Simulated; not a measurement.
# Ge2ThRu2, PBE: a self-consistent calculation at fixed positions

Program: an electronic-structure code (development build), plane waves with its own PAW datasets. The cell matches entry 1539361 of the Crystallography Open Database, at 1.016 times its volume per atom.

## Input

Lengths are in Å, energies in eV and positions fractional. Keys for the starting density, mixing and convergence are left out.

```yaml
crystal:
  lattice:
    - [0.0, 4.286071, 0.0]
    - [4.286071, 0.0, 0.0]
    - [2.143035, 2.143035, -4.99673]
  atoms:
    - { symbol: Ge, position: [0.375, 0.375, 0.25] }
    - { symbol: Ge, position: [0.625, 0.625, 0.75] }
    - { symbol: Th, position: [0.0, 0.0, 0.0] }
    - { symbol: Ru, position: [0.75, 0.25, 0.5] }
    - { symbol: Ru, position: [0.25, 0.75, 0.5] }
kpoints:
  mp_grid: { grid: [5, 5, 4], shift: [0.5, 0.5, 0.5] }
magnetization:
  spin_polarized: false
scf:
  occupations: { method: fermi_dirac }
  lower_state_search: "off"
hamiltonian:
  pseudopotentials: { kind: paw }
  xc: pbe
basis:
  ecutwfc: 420
```

## Result

- Free energy: -33584.3895 eV per cell, -6716.8779 eV per atom (its zero depends on the PAW datasets)
- Energy extrapolated to zero smearing: -33584.3461 eV per cell
- Valence electrons: 72
- k-points at the start of the run: 30
- Spin: not polarised

Electrons near each atom are the smooth valence density's integral over a sphere (radii in Å: Ge 1.40, Th 1.40, Ru 1.40). The spheres may overlap, only waves up to 11 Å⁻¹ are summed, and the values aren't ionic charges.

| Atom | Electrons |
|---|---|
| Ge 1 | 13.47 |
| Ge 2 | 13.47 |
| Th 3 | 8.48 |
| Ru 4 | 15.35 |
| Ru 5 | 15.35 |

Long-wave Fourier components of the smooth valence density, as its integral over the cell times exp(-iG·r), in electrons:

| h k l | d, Å | Re | Im |
|---|---|---|---|
| 0 0 1 | 4.997 | -18.8 | 0.00 |
| 0 1 0 | 3.939 | -9.67 | 0.00 |
| 0 1 1 | 3.939 | -9.67 | 0.00 |
| 1 0 0 | 3.939 | -9.67 | 0.00 |
| 1 0 1 | 3.939 | -9.67 | 0.00 |
| 1 1 1 | 3.031 | 3.74 | 0.00 |
| 1 -1 0 | 3.031 | 3.74 | 0.00 |
| 0 1 2 | 2.630 | 15.4 | 0.00 |
| 0 1 -1 | 2.630 | 15.4 | 0.00 |
| 1 0 2 | 2.630 | 15.4 | 0.00 |
| 1 0 -1 | 2.630 | 15.4 | 0.00 |
| 1 1 0 | 2.591 | 19.2 | 0.00 |
| 1 -1 1 | 2.591 | 19.2 | 0.00 |
| 1 -1 -1 | 2.591 | 19.2 | 0.00 |

This state isn't known to be the ground state.
